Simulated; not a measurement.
# PdGaYb, PBE: a self-consistent calculation at fixed positions

Program: an electronic-structure code (development build), plane waves with its own PAW datasets. The cell is a known structure type with other elements put in, then strained and with its atoms displaced. It was generated, and needn't be a real material.

## Input

Lengths are in Å, energies in eV and positions fractional. Keys for the starting density, mixing and convergence are left out.

```yaml
crystal:
  lattice:
    - [-0.001025, 3.089886, 3.088682]
    - [3.096398, -0.000253, 3.08791]
    - [3.100187, 3.092903, -0.004042]
  atoms:
    - { symbol: Pd, position: [0.980902, 0.05887, 0.988241] }
    - { symbol: Ga, position: [0.57045, 0.432224, 0.531182] }
    - { symbol: Yb, position: [0.271981, 0.308628, 0.189693] }
kpoints:
  mp_grid: { grid: [5, 5, 5], shift: [0.5, 0.0, 0.5] }
magnetization:
  spin_polarized: false
scf:
  occupations: { method: fermi_dirac }
  lower_state_search: "off"
hamiltonian:
  pseudopotentials: { kind: paw }
  xc: pbe
basis:
  ecutwfc: 420
```

## Result

- Free energy: -24549.9086 eV per cell, -8183.3029 eV per atom (its zero depends on the PAW datasets)
- Energy extrapolated to zero smearing: -24549.8563 eV per cell
- Valence electrons: 55
- k-points at the start of the run: 63
- Spin: not polarised

Electrons near each atom are the smooth valence density's integral over a sphere (radii in Å: Pd 1.40, Ga 1.40, Yb 1.40). The spheres may overlap, only waves up to 11 Å⁻¹ are summed, and the values aren't ionic charges.

| Atom | Electrons |
|---|---|
| Pd 1 | 17.45 |
| Ga 2 | 12.27 |
| Yb 3 | 22.56 |

Long-wave Fourier components of the smooth valence density, as its integral over the cell times exp(-iG·r), in electrons:

| h k l | d, Å | Re | Im |
|---|---|---|---|
| 0 0 1 | 3.576 | 10.1 | -13.8 |
| 1 0 0 | 3.572 | 1.65 | -12.0 |
| 0 1 0 | 3.571 | -3.26 | -25.7 |
| 1 1 1 | 3.570 | 5.56 | 17.6 |
| 0 1 1 | 3.099 | 3.64 | -1.60 |
| 1 0 1 | 3.091 | 2.83 | -7.18 |
| 1 1 0 | 3.090 | 6.12 | 5.03 |
| 1 0 -1 | 2.190 | 26.8 | -7.81 |
| 1 1 2 | 2.190 | 27.7 | -0.56 |
| 1 -1 0 | 2.188 | 24.8 | 1.28 |
| 0 1 -1 | 2.187 | 23.1 | -8.16 |
| 1 2 1 | 2.187 | 25.9 | -8.99 |
| 2 1 1 | 2.184 | 26.7 | -8.35 |
| 0 1 2 | 1.869 | -4.21 | 8.47 |

This state isn't known to be the ground state.
